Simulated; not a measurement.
# CsZn4As3, RPBE: a self-consistent calculation at fixed positions

Program: an electronic-structure code (development build), plane waves with its own PAW datasets. The cell is strained, with displaced atoms. It was generated, and needn't be a real material.

## Input

Lengths are in Å, energies in eV and positions fractional. Keys for the starting density, mixing and convergence are left out.

```yaml
crystal:
  lattice:
    - [4.115351, 0.021424, 0.019561]
    - [0.021424, 4.115252, 0.002126]
    - [0.049483, 0.005378, 10.350527]
  atoms:
    - { symbol: Cs, position: [0.926907, 0.116376, 0.492379] }
    - { symbol: Zn, position: [0.950173, 0.509864, 0.163485] }
    - { symbol: Zn, position: [0.487818, 0.993455, 0.131326] }
    - { symbol: Zn, position: [0.025481, 0.487372, 0.858273] }
    - { symbol: Zn, position: [0.441297, 0.038121, 0.850475] }
    - { symbol: As, position: [0.465, 0.486138, 0.281599] }
    - { symbol: As, position: [0.472985, 0.54358, 0.701458] }
    - { symbol: As, position: [0.978824, 0.011225, 0.020924] }
kpoints:
  mp_grid: { grid: [5, 5, 2], shift: [0.0, 0.5, 0.0] }
magnetization:
  spin_polarized: false
scf:
  occupations: { method: fermi_dirac, width: 0.0129 }
  lower_state_search: "off"
hamiltonian:
  pseudopotentials: { kind: paw }
  xc: rpbe
basis:
  ecutwfc: 420
```

## Result

- Free energy: -33565.0869 eV per cell, -4195.6359 eV per atom (its zero depends on the PAW datasets)
- Energy extrapolated to zero smearing: -33565.0863 eV per cell
- Valence electrons: 102
- k-points at the start of the run: 26
- Spin: not polarised

Electrons near each atom are the smooth valence density's integral over a sphere (radii in Å: Cs 1.40, Zn 1.40, As 1.40). The spheres may overlap, only waves up to 11 Å⁻¹ are summed, and the values aren't ionic charges.

| Atom | Electrons |
|---|---|
| Cs 1 | 6.75 |
| Zn 2 | 11.50 |
| Zn 3 | 11.50 |
| Zn 4 | 11.26 |
| Zn 5 | 11.26 |
| As 6 | 14.26 |
| As 7 | 14.10 |
| As 8 | 14.43 |

Long-wave Fourier components of the smooth valence density, as its integral over the cell times exp(-iG·r), in electrons:

| h k l | d, Å | Re | Im |
|---|---|---|---|
| 0 0 1 | 10.350 | 26.9 | -2.73 |
| 0 0 2 | 5.175 | -15.3 | -4.68 |
| 0 1 0 | 4.115 | -8.27 | -3.96 |
| 1 0 0 | 4.115 | -7.33 | -3.74 |
| 1 0 1 | 3.837 | 17.6 | -3.38 |
| 0 1 1 | 3.825 | 13.7 | 0.43 |
| 0 1 -1 | 3.823 | 15.9 | -0.06 |
| 1 0 -1 | 3.812 | 6.45 | 0.79 |
| 0 0 3 | 3.450 | -11.4 | -1.58 |
| 1 0 2 | 3.236 | 35.0 | 8.03 |
| 0 1 2 | 3.222 | 38.8 | -6.17 |
| 0 1 -2 | 3.219 | 27.9 | -1.82 |
| 1 0 -2 | 3.206 | 22.5 | 4.96 |
| 1 1 0 | 2.925 | -0.78 | -1.60 |

This state isn't known to be the ground state.
